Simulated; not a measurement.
# As2C6N6, a composed functional: a self-consistent calculation at fixed positions

Program: an electronic-structure code (development build), plane waves with its own PAW datasets. The cell is a slab in vacuum. It was generated, and needn't be a real material.

## Input

Lengths are in Å, energies in eV and positions fractional. Keys for the starting density, mixing and convergence are left out.

```yaml
crystal:
  lattice:
    - [5.715597, 0.0, 0.0]
    - [1.380038, -8.757292, 0.0]
    - [0.0, 0.0, 22.28095231]
  atoms:
    - { symbol: As, position: [0.462989, 0.789313, 0.53918464] }
    - { symbol: As, position: [0.727617, 0.263115, 0.39644034] }
    - { symbol: C, position: [0.535797, 0.669571, 0.47201089] }
    - { symbol: C, position: [0.223493, 0.426042, 0.60419131] }
    - { symbol: "N", position: [0.48025, 0.077022, 0.46417384] }
    - { symbol: "N", position: [0.265848, 0.025569, 0.61850823] }
    - { symbol: C, position: [0.145702, 0.790259, 0.52725408] }
    - { symbol: C, position: [0.857092, 0.279307, 0.46943795] }
    - { symbol: "N", position: [0.949582, 0.794415, 0.5221195] }
    - { symbol: "N", position: [0.930611, 0.2886, 0.51840152] }
    - { symbol: "N", position: [0.578662, 0.571652, 0.43362368] }
    - { symbol: "N", position: [0.356999, 0.510131, 0.58569531] }
    - { symbol: C, position: [0.456374, 0.963383, 0.4852909] }
    - { symbol: C, position: [0.928102, 0.071706, 0.38149177] }
kpoints:
  mp_grid: { grid: [3, 2, 1], shift: [0.0, 0.0, 0.0] }
magnetization:
  spin_polarized: false
scf:
  occupations: { method: fermi_dirac, width: 0.0847 }
  lower_state_search: "off"
hamiltonian:
  pseudopotentials: { kind: paw }
  xc: { exchange: r2scan, correlation: pbesol }
efield:
  axis: 3
  dipole_correction: true
  amplitude: 0.279
basis:
  ecutwfc: 500
```

## Result

- Free energy: -13543.4469 eV per cell, -967.3891 eV per atom (its zero depends on the PAW datasets)
- Energy extrapolated to zero smearing: -13543.2933 eV per cell
- Valence electrons: 84
- k-points at the start of the run: 4
- Spin: not polarised

Electrons near each atom are the smooth valence density's integral over a sphere (radii in Å: As 1.40, C 1.06, N 1.02). The spheres may overlap, only waves up to 11 Å⁻¹ are summed, and the values aren't ionic charges.

| Atom | Electrons |
|---|---|
| As 1 | 14.65 |
| As 2 | 14.39 |
| C 3 | 4.55 |
| C 4 | 4.14 |
| N 5 | 5.32 |
| N 6 | 3.99 |
| C 7 | 4.93 |
| C 8 | 4.73 |
| N 9 | 5.37 |
| N 10 | 5.16 |
| N 11 | 5.11 |
| N 12 | 5.12 |
| C 13 | 4.76 |
| C 14 | 3.19 |

Long-wave Fourier components of the smooth valence density, as its integral over the cell times exp(-iG·r), in electrons:

| h k l | d, Å | Re | Im |
|---|---|---|---|
| 0 0 1 | 22.281 | -75.0 | -2.76 |
| 0 0 2 | 11.140 | 52.0 | 3.62 |
| 0 1 0 | 8.757 | 4.15 | -0.37 |
| 0 1 1 | 8.150 | -15.5 | -3.82 |
| 0 1 -1 | 8.150 | 7.87 | -1.77 |
| 0 0 3 | 7.427 | -24.9 | -1.68 |
| 0 1 2 | 6.885 | 22.7 | 11.9 |
| 0 1 -2 | 6.885 | -16.2 | 8.95 |
| 0 1 3 | 5.664 | -24.8 | -19.2 |
| 0 1 -3 | 5.664 | 17.8 | -17.0 |
| 1 0 0 | 5.646 | -16.5 | 4.84 |
| 0 0 4 | 5.570 | 3.73 | -2.54 |
| 1 0 1 | 5.473 | 33.0 | -4.91 |
| 1 0 -1 | 5.473 | -1.69 | -3.16 |

This state isn't known to be the ground state.
